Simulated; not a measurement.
# Ho2Sb2Ti2, r2SCAN +U: a self-consistent calculation at fixed positions

Program: an electronic-structure code (development build), plane waves with its own PAW datasets. The cell is a known structure type with other elements put in, then strained and with its atoms displaced. It was generated, and needn't be a real material.

## Input

Lengths are in Å, energies in eV and positions fractional. Keys for the starting density, mixing and convergence are left out.

```yaml
crystal:
  lattice:
    - [4.173052, -0.028102, 0.028156]
    - [-0.028102, 4.212243, 0.010341]
    - [0.053067, 0.019491, 7.936538]
  atoms:
    - { symbol: Ho, position: [0.281761, 0.242224, 0.643205] }
    - { symbol: Ho, position: [0.756615, 0.77377, 0.358865] }
    - { symbol: Sb, position: [0.240408, 0.224917, 0.244858] }
    - { symbol: Sb, position: [0.758086, 0.72308, 0.747631] }
    - { symbol: Ti, position: [0.748465, 0.231117, 0.013815] }
    - { symbol: Ti, position: [0.241834, 0.758264, 0.009662] }
kpoints:
  mp_grid: { grid: [4, 4, 3], shift: [0.0, 0.5, 0.5] }
magnetization:
  spin_polarized: false
scf:
  occupations: { method: gaussian, width: 0.0334 }
hamiltonian:
  pseudopotentials: { kind: paw }
  xc: r2scan
  hubbard:
    projectors: all-electron-ortho-atomic
    sites:
      - { species: Ho, l: f, u: 3.19, j: 0.94 }
      - { species: Ti, l: d, u: 3.79, j: 0.93 }
basis:
  ecutwfc: 500
```

## Result

- Free energy: -40659.1293 eV per cell, -6776.5216 eV per atom (its zero depends on the PAW datasets)
- Energy extrapolated to zero smearing: -40659.1248 eV per cell
- Valence electrons: 96
- k-points at the start of the run: 24
- Spin: not polarised

Electrons near each atom are the smooth valence density's integral over a sphere (radii in Å: Ho 1.40, Sb 1.40, Ti 1.40). The spheres may overlap, only waves up to 11 Å⁻¹ are summed, and the values aren't ionic charges.

| Atom | Electrons |
|---|---|
| Ho 1 | 18.92 |
| Ho 2 | 18.95 |
| Sb 3 | 13.48 |
| Sb 4 | 13.40 |
| Ti 5 | 10.75 |
| Ti 6 | 10.75 |

Eigenvalues of the Hubbard occupation matrices (for one spin):

- Ho 1 4f: 0.03 0.25 0.99 0.99 1.00 1.00 1.00
- Ho 2 4f: 0.03 0.25 0.99 0.99 1.00 1.00 1.00
- Ti 5 3d: 0.18 0.23 0.28 0.29 0.46
- Ti 6 3d: 0.17 0.21 0.24 0.29 0.53

Long-wave Fourier components of the smooth valence density, as its integral over the cell times exp(-iG·r), in electrons:

| h k l | d, Å | Re | Im |
|---|---|---|---|
| 0 0 1 | 7.936 | -2.06 | -1.47 |
| 0 1 0 | 4.212 | 4.69 | -0.11 |
| 1 0 0 | 4.173 | -0.91 | 0.35 |
| 0 0 2 | 3.968 | -11.2 | -3.57 |
| 0 1 1 | 3.728 | 2.65 | -5.23 |
| 1 0 1 | 3.714 | 4.97 | -3.85 |
| 0 1 -1 | 3.713 | -3.39 | 4.25 |
| 1 0 -1 | 3.673 | -1.30 | 2.17 |
| 1 -1 0 | 2.984 | 29.8 | -4.65 |
| 1 1 0 | 2.945 | -29.6 | 2.47 |
| 0 1 2 | 2.896 | -25.3 | 1.56 |
| 1 0 2 | 2.895 | -25.4 | 3.20 |
| 0 1 -2 | 2.881 | 26.7 | -0.61 |
| 1 0 -2 | 2.856 | 24.8 | -2.81 |

This state isn't known to be the ground state.
